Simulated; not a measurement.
# Ir4O8, a composed functional: a self-consistent calculation at fixed positions

Program: an electronic-structure code (development build), plane waves with its own PAW datasets. The cell is a crystal's, with a point defect. It was generated, and needn't be a real material.

## Input

Lengths are in Å, energies in eV and positions fractional. Keys for the starting density, mixing and convergence are left out.

```yaml
crystal:
  lattice:
    - [-0.008451, -0.015879, 3.046191]
    - [4.894228, -4.923953, 1.534945]
    - [4.855969, 4.877242, -1.561909]
  atoms:
    - { symbol: Ir, position: [0.171345, 0.174763, 0.525832] }
    - { symbol: Ir, position: [0.369026, 0.482055, 0.177462] }
    - { symbol: Ir, position: [0.817518, 0.813138, 0.474115] }
    - { symbol: Ir, position: [0.627672, 0.511314, 0.816929] }
    - { symbol: O, position: [0.542575, 0.299165, 0.380616] }
    - { symbol: O, position: [0.845877, 0.620755, 0.30397] }
    - { symbol: O, position: [0.450842, 0.703785, 0.613366] }
    - { symbol: O, position: [0.178186, 0.379072, 0.709309] }
    - { symbol: O, position: [0.776747, 0.052726, 0.645603] }
    - { symbol: O, position: [0.85061, 0.350841, 0.052219] }
    - { symbol: O, position: [0.210275, 0.941034, 0.352447] }
    - { symbol: O, position: [0.15164, 0.652585, 0.947232] }
kpoints:
  mp_grid: { grid: [6, 3, 3], shift: [0.5, 0.0, 0.0] }
magnetization:
  spin_polarized: false
scf:
  occupations: { method: fermi_dirac }
  lower_state_search: "off"
hamiltonian:
  pseudopotentials: { kind: paw }
  xc: { exchange: { rpbe: 0.42, b88: 0.58 }, correlation: pbe }
basis:
  ecutwfc: 420
```

## Result

- Free energy: -52392.5023 eV per cell, -4366.0419 eV per atom (its zero depends on the PAW datasets)
- Energy extrapolated to zero smearing: -52392.3749 eV per cell
- Valence electrons: 116
- k-points at the start of the run: 27
- Spin: not polarised

Electrons near each atom are the smooth valence density's integral over a sphere (radii in Å: Ir 1.40, O 0.95). The spheres may overlap, only waves up to 11 Å⁻¹ are summed, and the values aren't ionic charges.

| Atom | Electrons |
|---|---|
| Ir 1 | 16.88 |
| Ir 2 | 16.86 |
| Ir 3 | 17.20 |
| Ir 4 | 16.94 |
| O 5 | 5.81 |
| O 6 | 5.92 |
| O 7 | 5.84 |
| O 8 | 5.91 |
| O 9 | 5.82 |
| O 10 | 5.80 |
| O 11 | 5.81 |
| O 12 | 5.76 |

Long-wave Fourier components of the smooth valence density, as its integral over the cell times exp(-iG·r), in electrons:

| h k l | d, Å | Re | Im |
|---|---|---|---|
| 0 1 0 | 6.940 | -24.7 | 0.17 |
| 0 0 1 | 6.873 | -24.7 | 0.17 |
| 0 1 -1 | 4.892 | -31.8 | -1.10 |
| 0 1 1 | 4.875 | -27.8 | -1.19 |
| 0 2 0 | 3.470 | 4.39 | 0.32 |
| 0 0 2 | 3.437 | 4.96 | 0.20 |
| 0 2 -1 | 3.102 | 11.7 | 1.02 |
| 0 2 1 | 3.093 | 27.7 | 2.22 |
| 0 1 -2 | 3.084 | 29.0 | 1.48 |
| 0 1 2 | 3.075 | 9.83 | 0.70 |
| 1 1 -1 | 2.917 | 5.50 | 0.56 |
| 1 0 -1 | 2.912 | 0.26 | 0.02 |
| 1 1 0 | 2.903 | 3.83 | 0.38 |
| 1 0 0 | 2.900 | -1.71 | -0.32 |

This state isn't known to be the ground state.
